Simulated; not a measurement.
# SBr4Ti, r2SCANh: a self-consistent calculation at fixed positions

Program: an electronic-structure code (development build), plane waves with its own PAW datasets. The cell is a known structure type with other elements put in, at an estimated volume. It was generated, and needn't be a real material.

## Input

Lengths are in Å, energies in eV and positions fractional. Keys for the starting density, mixing and convergence are left out.

```yaml
crystal:
  lattice:
    - [0.0, 4.83301548, 4.83301548]
    - [4.83301548, 0.0, 4.83301548]
    - [4.83301548, 4.83301548, 0.0]
  atoms:
    - { symbol: S, position: [0.0, 0.0, 0.0] }
    - { symbol: Br, position: [0.88, 0.88, 0.88] }
    - { symbol: Br, position: [0.88, 0.88, 0.36] }
    - { symbol: Br, position: [0.36, 0.88, 0.88] }
    - { symbol: Br, position: [0.88, 0.36, 0.88] }
    - { symbol: Ti, position: [0.75, 0.75, 0.75], spin: 1.0 }
kpoints:
  mp_grid: { grid: [2, 2, 2], shift: [0, 0, 0] }
magnetization:
  spin_polarized: true
scf:
  occupations: { method: gaussian, width: 0.1244 }
hamiltonian:
  pseudopotentials: { kind: paw }
  xc: r2scanh
total_charge: -1
basis:
  ecutwfc: 500
```

## Result

The hybrid ran on the mesh above. Its free energy and density were then corrected to a 3×3×3 mesh, by adding the change that an r2SCAN run showed between the two meshes.

- Free energy: -14565.6095 eV per cell, -2427.6016 eV per atom (its zero depends on the PAW datasets)
- Valence electrons: 47
- Spin: collinear
- Total spin moment of the cell: about 1.4 μB

Electrons near each atom are the smooth valence density's integral over a sphere (radii in Å: S 1.32, Br 1.40, Ti 1.40). The spheres may overlap, only waves up to 11 Å⁻¹ are summed, and the values aren't ionic charges. The spin moments are the program's own, from other spheres that don't overlap.

| Atom | Electrons | Spin moment, μB |
|---|---|---|
| S 1 | 6.91 | 0.23 |
| Br 2 | 6.80 | 0.04 |
| Br 3 | 6.80 | 0.03 |
| Br 4 | 6.81 | 0.03 |
| Br 5 | 6.80 | 0.04 |
| Ti 6 | 12.19 | 0.10 |

Long-wave Fourier components of the smooth valence density, as its integral over the cell times exp(-iG·r), in electrons:

| h k l | d, Å | Re | Im |
|---|---|---|---|
| 0 0 1 | 5.581 | 13.1 | 17.3 |
| 0 1 0 | 5.581 | 13.1 | 17.2 |
| 1 0 0 | 5.581 | 13.1 | 17.2 |
| 1 1 1 | 5.581 | 13.1 | -17.2 |
| 0 1 1 | 4.833 | -4.13 | 0.00 |
| 1 0 1 | 4.833 | -4.13 | 0.00 |
| 1 1 0 | 4.833 | -4.13 | 0.00 |
| 0 1 -1 | 3.417 | 11.3 | 0.00 |
| 1 0 -1 | 3.417 | 11.2 | -0.01 |
| 1 1 2 | 3.417 | 11.3 | 0.00 |
| 1 2 1 | 3.417 | 11.3 | 0.00 |
| 1 -1 0 | 3.417 | 11.3 | 0.00 |
| 2 1 1 | 3.417 | 11.3 | 0.00 |
| 0 1 2 | 2.914 | -1.22 | -3.34 |

This state isn't known to be the ground state. A hybrid can settle in a wrong state on a partly filled d or f shell, so these values are doubtful.
